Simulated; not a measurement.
# O2H2Ce2, PBE: a self-consistent calculation at fixed positions

Program: an electronic-structure code (development build), plane waves with its own PAW datasets. The cell is a known structure type with other elements put in, then strained and with its atoms displaced. It was generated, and needn't be a real material.

## Input

Lengths are in Å, energies in eV and positions fractional. Keys for the starting density, mixing and convergence are left out.

```yaml
crystal:
  lattice:
    - [3.684655, -0.001384, -0.023918]
    - [-0.001426, 3.768998, 0.015696]
    - [1.364127, 0.025519, 6.240714]
  atoms:
    - { symbol: O, position: [0.141606, 0.208671, 0.238485] }
    - { symbol: O, position: [0.817982, 0.7234, 0.761604] }
    - { symbol: H, position: [0.017502, 0.28105, 0.401963] }
    - { symbol: H, position: [0.92717, 0.760518, 0.620877] }
    - { symbol: Ce, position: [0.337723, 0.239876, 0.829569] }
    - { symbol: Ce, position: [0.663633, 0.764967, 0.18337] }
kpoints:
  mp_grid: { grid: [5, 5, 3], shift: [0.5, 0.5, 0.0] }
magnetization:
  spin_polarized: false
scf:
  occupations: { method: fermi_dirac }
  lower_state_search: "off"
hamiltonian:
  pseudopotentials: { kind: paw }
  xc: pbe
basis:
  ecutwfc: 420
```

## Result

- Free energy: -14319.8474 eV per cell, -2386.6412 eV per atom (its zero depends on the PAW datasets)
- Energy extrapolated to zero smearing: -14319.6204 eV per cell
- Valence electrons: 38
- k-points at the start of the run: 38
- Spin: not polarised

Electrons near each atom are the smooth valence density's integral over a sphere (radii in Å: O 0.95, H 0.66, Ce 1.40). The spheres may overlap, only waves up to 11 Å⁻¹ are summed, and the values aren't ionic charges.

| Atom | Electrons |
|---|---|
| O 1 | 5.73 |
| O 2 | 5.87 |
| H 3 | 0.81 |
| H 4 | 1.21 |
| Ce 5 | 9.43 |
| Ce 6 | 9.43 |

Long-wave Fourier components of the smooth valence density, as its integral over the cell times exp(-iG·r), in electrons:

| h k l | d, Å | Re | Im |
|---|---|---|---|
| 0 0 1 | 6.249 | 7.87 | -0.24 |
| 0 1 0 | 3.769 | 1.36 | 0.07 |
| 1 0 0 | 3.605 | 0.02 | 0.91 |
| 1 0 1 | 3.447 | -2.80 | -1.38 |
| 0 1 1 | 3.239 | -0.02 | -2.35 |
| 0 1 -1 | 3.216 | 1.07 | 1.74 |
| 0 0 2 | 3.125 | -14.6 | 0.43 |
| 1 0 -1 | 2.875 | -1.43 | 0.50 |
| 1 0 2 | 2.648 | 2.44 | -1.29 |
| 1 -1 0 | 2.608 | 12.8 | -0.50 |
| 1 1 0 | 2.602 | -12.7 | -2.10 |
| 1 1 1 | 2.546 | -10.2 | -1.32 |
| 1 -1 1 | 2.541 | 10.5 | -0.43 |
| 0 1 2 | 2.415 | 3.77 | -0.98 |

This state isn't known to be the ground state.
